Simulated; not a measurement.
# NO, r2SCAN: a self-consistent calculation at fixed positions

Program: an electronic-structure code (development build), plane waves with its own PAW datasets. The system is an isolated atom, molecule or cluster in a periodic box.

## Input

Lengths are in Å, energies in eV and positions fractional. Keys for the starting density, mixing and convergence are left out.

```yaml
crystal:
  lattice:
    - [11.894578, 0.0, 0.0]
    - [0.0, 11.191587, 0.0]
    - [0.0, 0.0, 8.953007]
  atoms:
    - { symbol: "N", position: [0.089118, 0.324101, 0.983264] }
    - { symbol: O, position: [0.142934, 0.209164, 0.940704] }
kpoints:
  mp_grid: { grid: [1, 1, 1], shift: [0.0, 0.0, 0.0] }
magnetization:
  spin_polarized: false
scf:
  occupations: { method: cold, width: 0.0475 }
  lower_state_search: "off"
hamiltonian:
  pseudopotentials: { kind: paw }
  xc: r2scan
basis:
  ecutwfc: 500
```

## Result

- Free energy: -946.2331 eV per cell, -473.1166 eV per atom (its zero depends on the PAW datasets)
- Energy extrapolated to zero smearing: -946.2234 eV per cell
- Valence electrons: 11
- k-points at the start of the run: 1
- Spin: not polarised

Electrons near each atom are the smooth valence density's integral over a sphere (radii in Å: N 1.02, O 0.95). The spheres may overlap, only waves up to 11 Å⁻¹ are summed, and the values aren't ionic charges.

| Atom | Electrons |
|---|---|
| N 1 | 4.36 |
| O 2 | 5.37 |

Long-wave Fourier components of the smooth valence density, as its integral over the cell times exp(-iG·r), in electrons:

| h k l | d, Å | Re | Im |
|---|---|---|---|
| 1 0 0 | 11.895 | 7.74 | -7.16 |
| 0 1 0 | 11.192 | -0.64 | -9.96 |
| 0 0 1 | 8.953 | 10.1 | 2.60 |
| 1 1 0 | 8.151 | -7.39 | -7.00 |
| 1 -1 0 | 8.151 | 5.70 | 6.91 |
| 1 0 1 | 7.153 | 8.97 | -4.83 |
| 1 0 -1 | 7.153 | 5.23 | -8.21 |
| 0 1 1 | 6.991 | 1.74 | -8.78 |
| 0 1 -1 | 6.991 | -3.09 | -9.40 |
| 1 1 1 | 6.027 | -4.94 | -7.96 |
| 1 1 -1 | 6.027 | -8.64 | -4.77 |
| 1 -1 1 | 6.027 | 3.84 | 8.28 |
| 1 -1 -1 | 6.027 | 6.37 | 4.51 |
| 2 0 0 | 5.947 | 0.67 | -9.28 |

This state isn't known to be the ground state.
